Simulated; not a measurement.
# Cd2H4O4, r2SCAN: a self-consistent calculation at fixed positions

Program: an electronic-structure code (development build), plane waves with its own PAW datasets. The cell is strained, with displaced atoms. It was generated, and needn't be a real material.

## Input

Lengths are in Å, energies in eV and positions fractional. Keys for the starting density, mixing and convergence are left out.

```yaml
crystal:
  lattice:
    - [-0.117049, -0.074564, 3.35627]
    - [5.568687, 0.064137, -0.047054]
    - [2.7837, 5.260313, 1.544138]
  atoms:
    - { symbol: Cd, position: [0.863297, 0.853022, 0.296933] }
    - { symbol: Cd, position: [0.134128, 0.133732, 0.70519] }
    - { symbol: H, position: [0.166936, 0.666737, 0.67743] }
    - { symbol: H, position: [0.825487, 0.349734, 0.327725] }
    - { symbol: H, position: [0.850079, 0.497398, 0.001904] }
    - { symbol: O, position: [0.483493, 0.106165, 0.010183] }
    - { symbol: O, position: [0.211434, 0.614422, 0.549833] }
    - { symbol: O, position: [0.781537, 0.166527, 0.44168] }
    - { symbol: H, position: [0.240776, 0.66759, 0.010166] }
    - { symbol: O, position: [0.948638, 0.680875, 0.004313] }
kpoints:
  mp_grid: { grid: [6, 4, 4], shift: [0.0, 0.5, 0.0] }
magnetization:
  spin_polarized: false
scf:
  occupations: { method: fermi_dirac }
  lower_state_search: "off"
hamiltonian:
  pseudopotentials: { kind: paw }
  xc: r2scan
basis:
  ecutwfc: 500
```

## Result

- Free energy: -18873.1484 eV per cell, -1887.3148 eV per atom (its zero depends on the PAW datasets)
- Energy extrapolated to zero smearing: -18873.1479 eV per cell
- Valence electrons: 68
- k-points at the start of the run: 48
- Spin: not polarised

Electrons near each atom are the smooth valence density's integral over a sphere (radii in Å: Cd 1.40, H 0.66, O 0.95). The spheres may overlap, only waves up to 11 Å⁻¹ are summed, and the values aren't ionic charges.

| Atom | Electrons |
|---|---|
| Cd 1 | 18.77 |
| Cd 2 | 18.70 |
| H 3 | 1.14 |
| H 4 | 1.22 |
| H 5 | 0.81 |
| O 6 | 5.55 |
| O 7 | 5.89 |
| O 8 | 5.92 |
| H 9 | 0.98 |
| O 10 | 5.95 |

Long-wave Fourier components of the smooth valence density, as its integral over the cell times exp(-iG·r), in electrons:

| h k l | d, Å | Re | Im |
|---|---|---|---|
| 0 0 1 | 5.261 | -8.40 | -0.78 |
| 0 1 1 | 4.961 | 17.8 | 1.19 |
| 0 1 0 | 4.876 | 20.3 | 1.72 |
| 1 0 0 | 3.235 | 21.2 | 1.10 |
| 1 0 1 | 3.156 | 16.6 | 1.11 |
| 0 1 2 | 2.995 | -20.4 | 3.64 |
| 0 1 -1 | 2.939 | -19.0 | 3.31 |
| 1 -1 0 | 2.927 | 14.0 | -3.21 |
| 1 1 1 | 2.819 | 11.8 | 1.06 |
| 0 2 1 | 2.781 | 25.9 | 2.75 |
| 0 0 2 | 2.630 | -5.71 | -0.17 |
| 1 -1 -1 | 2.612 | -3.65 | -11.8 |
| 1 1 0 | 2.511 | -3.79 | 9.47 |
| 1 -1 1 | 2.507 | -5.09 | -10.8 |

This state isn't known to be the ground state.
